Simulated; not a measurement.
# Yb2H2Al4, PBE +U: a self-consistent calculation at fixed positions

Program: an electronic-structure code (development build), plane waves with its own PAW datasets. The cell is a known structure type with other elements put in, at an estimated volume. It was generated, and needn't be a real material.

## Input

Lengths are in Å, energies in eV and positions fractional. Keys for the starting density, mixing and convergence are left out.

```yaml
crystal:
  lattice:
    - [3.99149048, 0.0, 0.0]
    - [1.99574524, -4.88488791, 0.0]
    - [0.0, 0.0, -6.74172848]
  atoms:
    - { symbol: Yb, position: [0.4359, 0.1282, 0.75] }
    - { symbol: Yb, position: [0.5641, 0.8718, 0.25] }
    - { symbol: H, position: [0.7144, 0.5712, 0.75] }
    - { symbol: H, position: [0.2856, 0.4288, 0.25] }
    - { symbol: Al, position: [0.151, 0.698, 0.946] }
    - { symbol: Al, position: [0.849, 0.302, 0.446] }
    - { symbol: Al, position: [0.849, 0.302, 0.054] }
    - { symbol: Al, position: [0.151, 0.698, 0.554] }
kpoints:
  mp_grid: { grid: [5, 4, 3], shift: [0.0, 0.0, 0.5] }
magnetization:
  spin_polarized: true
scf:
  occupations: { method: fermi_dirac }
hamiltonian:
  pseudopotentials: { kind: paw }
  xc: pbe
  hubbard:
    projectors: all-electron-ortho-atomic
    sites: [{ species: Yb, l: f, u_eff: 6.48 }]
basis:
  ecutwfc: 420
```

## Result

- Free energy: -29768.9298 eV per cell, -3721.1162 eV per atom (its zero depends on the PAW datasets)
- Energy extrapolated to zero smearing: -29768.8480 eV per cell
- Valence electrons: 62
- k-points at the start of the run: 22
- Spin: collinear, with every site's spin moment under 0.01 μB

Electrons near each atom are the smooth valence density's integral over a sphere (radii in Å: Yb 1.40, H 0.66, Al 1.40). The spheres may overlap, only waves up to 11 Å⁻¹ are summed, and the values aren't ionic charges.

| Atom | Electrons |
|---|---|
| Yb 1 | 22.25 |
| Yb 2 | 22.25 |
| H 3 | 0.52 |
| H 4 | 0.52 |
| Al 5 | 2.06 |
| Al 6 | 2.06 |
| Al 7 | 2.06 |
| Al 8 | 2.06 |

Long-wave Fourier components of the smooth valence density, as its integral over the cell times exp(-iG·r), in electrons:

| h k l | d, Å | Re | Im |
|---|---|---|---|
| 0 1 0 | 4.885 | 24.5 | 0.00 |
| 0 1 1 | 3.956 | 25.2 | 0.00 |
| 0 1 -1 | 3.956 | -25.2 | 0.00 |
| 1 0 0 | 3.695 | -31.8 | 0.00 |
| 1 1 0 | 3.695 | -31.8 | 0.00 |
| 0 0 2 | 3.371 | -34.2 | 0.00 |
| 1 0 1 | 3.240 | 12.9 | 0.00 |
| 1 0 -1 | 3.240 | -12.9 | 0.00 |
| 1 1 1 | 3.240 | -12.9 | 0.00 |
| 1 1 -1 | 3.240 | 12.9 | 0.00 |
| 0 1 2 | 2.774 | -21.0 | 0.00 |
| 0 1 -2 | 2.774 | -21.0 | 0.00 |
| 1 2 0 | 2.523 | -10.2 | 0.00 |
| 1 -1 0 | 2.523 | -10.2 | 0.00 |

This state isn't known to be the ground state.
